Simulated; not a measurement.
# Ca2F4Ir8, r2SCAN: a self-consistent calculation at fixed positions

Program: an electronic-structure code (development build), plane waves with its own PAW datasets. The cell is a known structure type with other elements put in, at an estimated volume. It was generated, and needn't be a real material.

## Input

Lengths are in Å, energies in eV and positions fractional. Keys for the starting density, mixing and convergence are left out.

```yaml
crystal:
  lattice:
    - [5.705507, 0.0, 0.0]
    - [2.852753, -6.258534, 0.0]
    - [0.0, 0.0, -5.702626]
  atoms:
    - { symbol: Ca, position: [0.25, 0.5, 0.75] }
    - { symbol: Ca, position: [0.75, 0.5, 0.25] }
    - { symbol: F, position: [0.58227, 0.83546, 0.75] }
    - { symbol: F, position: [0.91773, 0.16454, 0.75] }
    - { symbol: F, position: [0.41773, 0.16454, 0.25] }
    - { symbol: F, position: [0.08227, 0.83546, 0.25] }
    - { symbol: Ir, position: [0.48323, 0.70094, 0.9135] }
    - { symbol: Ir, position: [0.01677, 0.29906, 0.9135] }
    - { symbol: Ir, position: [0.68417, 0.29906, 0.5865] }
    - { symbol: Ir, position: [0.81583, 0.70094, 0.5865] }
    - { symbol: Ir, position: [0.51677, 0.29906, 0.0865] }
    - { symbol: Ir, position: [0.98323, 0.70094, 0.0865] }
    - { symbol: Ir, position: [0.31583, 0.70094, 0.4135] }
    - { symbol: Ir, position: [0.18417, 0.29906, 0.4135] }
kpoints:
  mp_grid: { grid: [4, 3, 3], shift: [0.0, 0.0, 0.0] }
magnetization:
  spin_polarized: false
scf:
  occupations: { method: fermi_dirac }
  lower_state_search: "off"
hamiltonian:
  pseudopotentials: { kind: paw }
  xc: r2scan
basis:
  ecutwfc: 500
```

## Result

- Free energy: -102417.6243 eV per cell, -7315.5446 eV per atom (its zero depends on the PAW datasets)
- Energy extrapolated to zero smearing: -102417.4819 eV per cell
- Valence electrons: 184
- k-points at the start of the run: 14
- Spin: not polarised

Electrons near each atom are the smooth valence density's integral over a sphere (radii in Å: Ca 1.40, F 0.96, Ir 1.40). The spheres may overlap, only waves up to 11 Å⁻¹ are summed, and the values aren't ionic charges.

| Atom | Electrons |
|---|---|
| Ca 1 | 10.05 |
| Ca 2 | 10.05 |
| F 3 | 7.66 |
| F 4 | 7.66 |
| F 5 | 7.66 |
| F 6 | 7.66 |
| Ir 7 | 17.37 |
| Ir 8 | 17.37 |
| Ir 9 | 17.37 |
| Ir 10 | 17.37 |
| Ir 11 | 17.37 |
| Ir 12 | 17.37 |
| Ir 13 | 17.37 |
| Ir 14 | 17.37 |

Long-wave Fourier components of the smooth valence density, as its integral over the cell times exp(-iG·r), in electrons:

| h k l | d, Å | Re | Im |
|---|---|---|---|
| 0 1 0 | 6.258 | -40.0 | 0.00 |
| 1 0 1 | 3.839 | -17.7 | 0.00 |
| 1 0 -1 | 3.839 | 17.7 | 0.00 |
| 1 1 1 | 3.839 | 17.7 | 0.00 |
| 1 1 -1 | 3.839 | -17.7 | 0.00 |
| 0 2 0 | 3.129 | -65.5 | 0.00 |
| 1 2 1 | 2.900 | 37.8 | 0.00 |
| 1 2 -1 | 2.900 | -37.8 | 0.00 |
| 1 -1 1 | 2.900 | -37.8 | 0.00 |
| 1 -1 -1 | 2.900 | 37.8 | 0.00 |
| 2 1 0 | 2.853 | -6.01 | 0.00 |
| 0 0 2 | 2.851 | 3.65 | 0.00 |
| 2 0 0 | 2.596 | 10.1 | 0.00 |
| 2 2 0 | 2.596 | 10.1 | 0.00 |

This state isn't known to be the ground state.
